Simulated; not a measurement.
# Mn2Br6Rb2, PBE: a self-consistent calculation at fixed positions

Program: an electronic-structure code (development build), plane waves with its own PAW datasets. The cell is strained, with displaced atoms. It was generated, and needn't be a real material.

## Input

Lengths are in Å, energies in eV and positions fractional. Keys for the starting density, mixing and convergence are left out.

```yaml
crystal:
  lattice:
    - [3.811817, 6.61838, 0.038333]
    - [-3.925517, 6.684024, 0.001659]
    - [0.030804, 0.019394, 6.510528]
  atoms:
    - { symbol: Mn, position: [0.989247, 0.004599, 0.013108] }
    - { symbol: Mn, position: [0.986157, 0.013655, 0.488932] }
    - { symbol: Br, position: [0.167875, 0.154047, 0.256572] }
    - { symbol: Br, position: [0.83909, 0.337228, 0.754729] }
    - { symbol: Br, position: [0.662019, 0.168659, 0.264138] }
    - { symbol: Br, position: [0.838733, 0.834039, 0.742987] }
    - { symbol: Br, position: [0.163458, 0.668191, 0.252731] }
    - { symbol: Br, position: [0.340474, 0.831361, 0.748713] }
    - { symbol: Rb, position: [0.333921, 0.333246, 0.760885] }
    - { symbol: Rb, position: [0.67194, 0.662841, 0.251756] }
kpoints:
  mp_grid: { grid: [3, 3, 3], shift: [0.5, 0.5, 0.5] }
magnetization:
  spin_polarized: false
scf:
  occupations: { method: fermi_dirac }
  lower_state_search: "off"
hamiltonian:
  pseudopotentials: { kind: paw }
  xc: pbe
basis:
  ecutwfc: 420
```

## Result

- Free energy: -31037.8679 eV per cell, -3103.7868 eV per atom (its zero depends on the PAW datasets)
- Energy extrapolated to zero smearing: -31037.6526 eV per cell
- Valence electrons: 90
- k-points at the start of the run: 14
- Spin: not polarised

Electrons near each atom are the smooth valence density's integral over a sphere (radii in Å: Mn 1.40, Br 1.40, Rb 1.40). The spheres may overlap, only waves up to 11 Å⁻¹ are summed, and the values aren't ionic charges.

| Atom | Electrons |
|---|---|
| Mn 1 | 13.89 |
| Mn 2 | 13.95 |
| Br 3 | 6.05 |
| Br 4 | 6.02 |
| Br 5 | 6.05 |
| Br 6 | 6.03 |
| Br 7 | 6.03 |
| Br 8 | 6.01 |
| Rb 9 | 7.42 |
| Rb 10 | 7.42 |

Long-wave Fourier components of the smooth valence density, as its integral over the cell times exp(-iG·r), in electrons:

| h k l | d, Å | Re | Im |
|---|---|---|---|
| 0 1 0 | 6.737 | 26.0 | -1.26 |
| 1 1 0 | 6.650 | 25.9 | 0.28 |
| 1 0 0 | 6.638 | 26.1 | 2.09 |
| 0 0 1 | 6.510 | -0.59 | -2.01 |
| 0 1 -1 | 4.694 | -2.83 | 2.62 |
| 1 0 1 | 4.674 | 2.37 | -2.81 |
| 0 1 1 | 4.670 | 1.54 | -1.78 |
| 1 1 1 | 4.667 | -2.33 | -1.93 |
| 1 1 -1 | 4.638 | 1.91 | 2.60 |
| 1 0 -1 | 4.622 | -2.58 | 1.16 |
| 1 2 0 | 3.875 | 25.8 | -0.99 |
| 1 -1 0 | 3.868 | 25.5 | 2.39 |
| 2 1 0 | 3.819 | 25.6 | 1.94 |
| 0 2 0 | 3.369 | 7.40 | -2.74 |

This state isn't known to be the ground state.
